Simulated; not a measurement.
# Br6TeRb2, r2SCAN: a self-consistent calculation at fixed positions

Program: an electronic-structure code (development build), plane waves with its own PAW datasets. The cell is a known structure type with other elements put in, then strained and with its atoms displaced. It was generated, and needn't be a real material.

## Input

Lengths are in Å, energies in eV and positions fractional. Keys for the starting density, mixing and convergence are left out.

```yaml
crystal:
  lattice:
    - [0.10388, 5.319006, 5.527511]
    - [5.45078, 0.192688, 5.438702]
    - [5.621628, 5.401045, 0.021841]
  atoms:
    - { symbol: Br, position: [0.740429, 0.262288, 0.257449] }
    - { symbol: Br, position: [0.228378, 0.765164, 0.264134] }
    - { symbol: Br, position: [0.266367, 0.739773, 0.734785] }
    - { symbol: Br, position: [0.76231, 0.229959, 0.71985] }
    - { symbol: Br, position: [0.2307, 0.263278, 0.759689] }
    - { symbol: Br, position: [0.786994, 0.748266, 0.221653] }
    - { symbol: Te, position: [0.996, 0.005981, 0.97939] }
    - { symbol: Rb, position: [0.237068, 0.252266, 0.252187] }
    - { symbol: Rb, position: [0.709482, 0.72816, 0.761176] }
kpoints:
  mp_grid: { grid: [3, 3, 3], shift: [0.5, 0.0, 0.5] }
magnetization:
  spin_polarized: false
scf:
  occupations: { method: fermi_dirac }
  lower_state_search: "off"
hamiltonian:
  pseudopotentials: { kind: paw }
  xc: r2scan
basis:
  ecutwfc: 500
```

## Result

- Free energy: -30318.2009 eV per cell, -3368.6890 eV per atom (its zero depends on the PAW datasets)
- Energy extrapolated to zero smearing: -30318.2009 eV per cell
- Valence electrons: 76
- k-points at the start of the run: 14
- Spin: not polarised

Electrons near each atom are the smooth valence density's integral over a sphere (radii in Å: Br 1.40, Te 1.40, Rb 1.40). The spheres may overlap, only waves up to 11 Å⁻¹ are summed, and the values aren't ionic charges.

| Atom | Electrons |
|---|---|
| Br 1 | 6.02 |
| Br 2 | 6.06 |
| Br 3 | 6.04 |
| Br 4 | 6.09 |
| Br 5 | 6.08 |
| Br 6 | 6.12 |
| Te 7 | 13.82 |
| Rb 8 | 7.43 |
| Rb 9 | 7.43 |

Long-wave Fourier components of the smooth valence density, as its integral over the cell times exp(-iG·r), in electrons:

| h k l | d, Å | Re | Im |
|---|---|---|---|
| 1 1 1 | 6.365 | 13.2 | 1.63 |
| 0 0 1 | 6.327 | 12.9 | 1.66 |
| 1 0 0 | 6.198 | 14.6 | 0.01 |
| 0 1 0 | 6.063 | 12.3 | -0.55 |
| 0 1 1 | 5.479 | 9.82 | 1.66 |
| 1 1 0 | 5.471 | 11.0 | -2.05 |
| 1 0 1 | 5.258 | 10.1 | -0.47 |
| 1 0 -1 | 3.897 | 13.4 | 2.23 |
| 1 1 2 | 3.894 | 13.3 | 3.16 |
| 1 2 1 | 3.846 | 12.5 | 5.00 |
| 2 1 1 | 3.832 | 12.6 | 4.70 |
| 0 1 -1 | 3.752 | 13.0 | 0.07 |
| 1 -1 0 | 3.700 | 13.2 | 1.65 |
| 0 1 2 | 3.344 | 10.8 | 2.12 |

This state isn't known to be the ground state.
